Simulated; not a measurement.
# Hf2Si2Te2P, r2SCAN: a self-consistent calculation at fixed positions

Program: an electronic-structure code (development build), plane waves with its own PAW datasets. The cell is a crystal's, with a point defect. It was generated, and needn't be a real material.

## Input

Lengths are in Å, energies in eV and positions fractional. Keys for the starting density, mixing and convergence are left out.

```yaml
crystal:
  lattice:
    - [3.899157, -0.007137, -0.082367]
    - [-0.007137, 3.81383, 0.11879]
    - [-0.218375, 0.314939, 10.151223]
  atoms:
    - { symbol: Hf, position: [0.990491, 0.540102, 0.215721] }
    - { symbol: Hf, position: [0.498599, 0.004239, 0.780106] }
    - { symbol: Si, position: [0.985196, 0.009796, 0.993161] }
    - { symbol: Si, position: [0.500425, 0.479545, 0.012376] }
    - { symbol: Te, position: [0.023757, 0.506711, 0.651091] }
    - { symbol: Te, position: [0.50235, 0.99091, 0.341146] }
    - { symbol: P, position: [0.005231, 0.563886, 0.881989] }
kpoints:
  mp_grid: { grid: [5, 5, 2], shift: [0.0, 0.0, 0.5] }
magnetization:
  spin_polarized: false
scf:
  occupations: { method: fermi_dirac, width: 0.113 }
  lower_state_search: "off"
hamiltonian:
  pseudopotentials: { kind: paw }
  xc: r2scan
basis:
  ecutwfc: 500
```

## Result

- Free energy: -47493.2122 eV per cell, -6784.7446 eV per atom (its zero depends on the PAW datasets)
- Energy extrapolated to zero smearing: -47493.1483 eV per cell
- Valence electrons: 97
- k-points at the start of the run: 25
- Spin: not polarised

Electrons near each atom are the smooth valence density's integral over a sphere (radii in Å: Hf 1.40, Si 1.40, Te 1.40, P 1.39). The spheres may overlap, only waves up to 11 Å⁻¹ are summed, and the values aren't ionic charges.

| Atom | Electrons |
|---|---|
| Hf 1 | 23.85 |
| Hf 2 | 23.97 |
| Si 3 | 3.85 |
| Si 4 | 3.57 |
| Te 5 | 14.33 |
| Te 6 | 14.21 |
| P 7 | 5.45 |

Long-wave Fourier components of the smooth valence density, as its integral over the cell times exp(-iG·r), in electrons:

| h k l | d, Å | Re | Im |
|---|---|---|---|
| 0 0 1 | 10.130 | 3.53 | 2.62 |
| 0 0 2 | 5.065 | -44.5 | 1.80 |
| 1 0 0 | 3.897 | 2.45 | -0.41 |
| 0 1 0 | 3.808 | -1.68 | 6.29 |
| 1 0 -1 | 3.690 | -0.78 | 19.3 |
| 0 1 1 | 3.640 | 3.07 | 18.7 |
| 1 0 1 | 3.586 | 4.79 | -16.8 |
| 0 1 -1 | 3.494 | -6.18 | -17.0 |
| 0 0 3 | 3.377 | 0.18 | 2.29 |
| 1 0 -2 | 3.154 | 2.54 | 29.8 |
| 0 1 2 | 3.139 | -0.79 | 26.5 |
| 1 0 2 | 3.027 | 0.55 | -29.5 |
| 0 1 -2 | 2.957 | -2.94 | -33.3 |
| 1 -1 0 | 2.726 | -48.5 | -4.54 |

This state isn't known to be the ground state.
